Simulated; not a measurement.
# Ru3LuSi2, a composed functional: a self-consistent calculation at fixed positions

Program: an electronic-structure code (development build), plane waves with its own PAW datasets. The cell is a known structure type with other elements put in, at an estimated volume. It was generated, and needn't be a real material.

## Input

Lengths are in Å, energies in eV and positions fractional. Keys for the starting density, mixing and convergence are left out.

```yaml
crystal:
  lattice:
    - [2.87520618, 4.98000147, 0.0]
    - [-2.87520618, 4.98000147, 0.0]
    - [0.0, 0.0, 3.18868243]
  atoms:
    - { symbol: Ru, position: [0.5, 0.5, 0.5], spin: 2.0 }
    - { symbol: Ru, position: [0.5, 0.0, 0.5], spin: 2.0 }
    - { symbol: Ru, position: [0.0, 0.5, 0.5], spin: 2.0 }
    - { symbol: Lu, position: [0.0, 0.0, 0.0], spin: 0.0 }
    - { symbol: Si, position: [0.3333, 0.3334, 0.0], spin: 0.0 }
    - { symbol: Si, position: [0.6666, 0.6667, 0.0], spin: 0.0 }
kpoints:
  mp_grid: { grid: [2, 2, 3], shift: [0, 0, 0] }
magnetization:
  spin_polarized: true
scf:
  occupations: { method: fermi_dirac }
hamiltonian:
  pseudopotentials: { kind: paw }
  xc:
    exchange: pbe
    correlation: pbe
    exx: { coeff: 0.129, omega: 0.326 }
basis:
  ecutwfc: 420
```

## Result

The hybrid ran on the mesh above. Its free energy and density were then corrected to a 4×4×6 mesh, by adding the change that a PBE run showed between the two meshes.

- Free energy: -33646.8114 eV per cell, -5607.8019 eV per atom (its zero depends on the PAW datasets)
- Valence electrons: 81
- k-points at the start of the run: 6
- Spin: collinear, with every site's spin moment under 0.01 μB

Electrons near each atom are the smooth valence density's integral over a sphere (radii in Å: Ru 1.40, Lu 1.40, Si 1.40). The spheres may overlap, only waves up to 11 Å⁻¹ are summed, and the values aren't ionic charges.

| Atom | Electrons |
|---|---|
| Ru 1 | 15.66 |
| Ru 2 | 15.67 |
| Ru 3 | 15.67 |
| Lu 4 | 22.74 |
| Si 5 | 4.59 |
| Si 6 | 4.59 |

Long-wave Fourier components of the smooth valence density, as the integral over the cell of the density times exp(-iG·r), in electrons:

| h k l | d, Å | Re | Im |
|---|---|---|---|
| 0 1 0 | 4.980 | 5.53 | 0.00 |
| 1 0 0 | 4.980 | 5.53 | 0.00 |
| 1 1 0 | 4.980 | 5.53 | 0.00 |
| 0 0 1 | 3.189 | -10.5 | 0.00 |
| 1 -1 0 | 2.875 | 9.14 | 0.00 |
| 1 2 0 | 2.875 | 9.14 | 0.00 |
| 2 1 0 | 2.875 | 9.14 | 0.00 |
| 0 1 1 | 2.685 | 23.9 | 0.00 |
| 0 1 -1 | 2.685 | 23.9 | 0.00 |
| 1 0 1 | 2.685 | 23.9 | 0.00 |
| 1 0 -1 | 2.685 | 23.9 | 0.00 |
| 1 1 1 | 2.685 | 23.9 | 0.00 |
| 1 1 -1 | 2.685 | 23.9 | 0.00 |
| 0 2 0 | 2.490 | 38.3 | 0.00 |

This state isn't known to be the ground state.
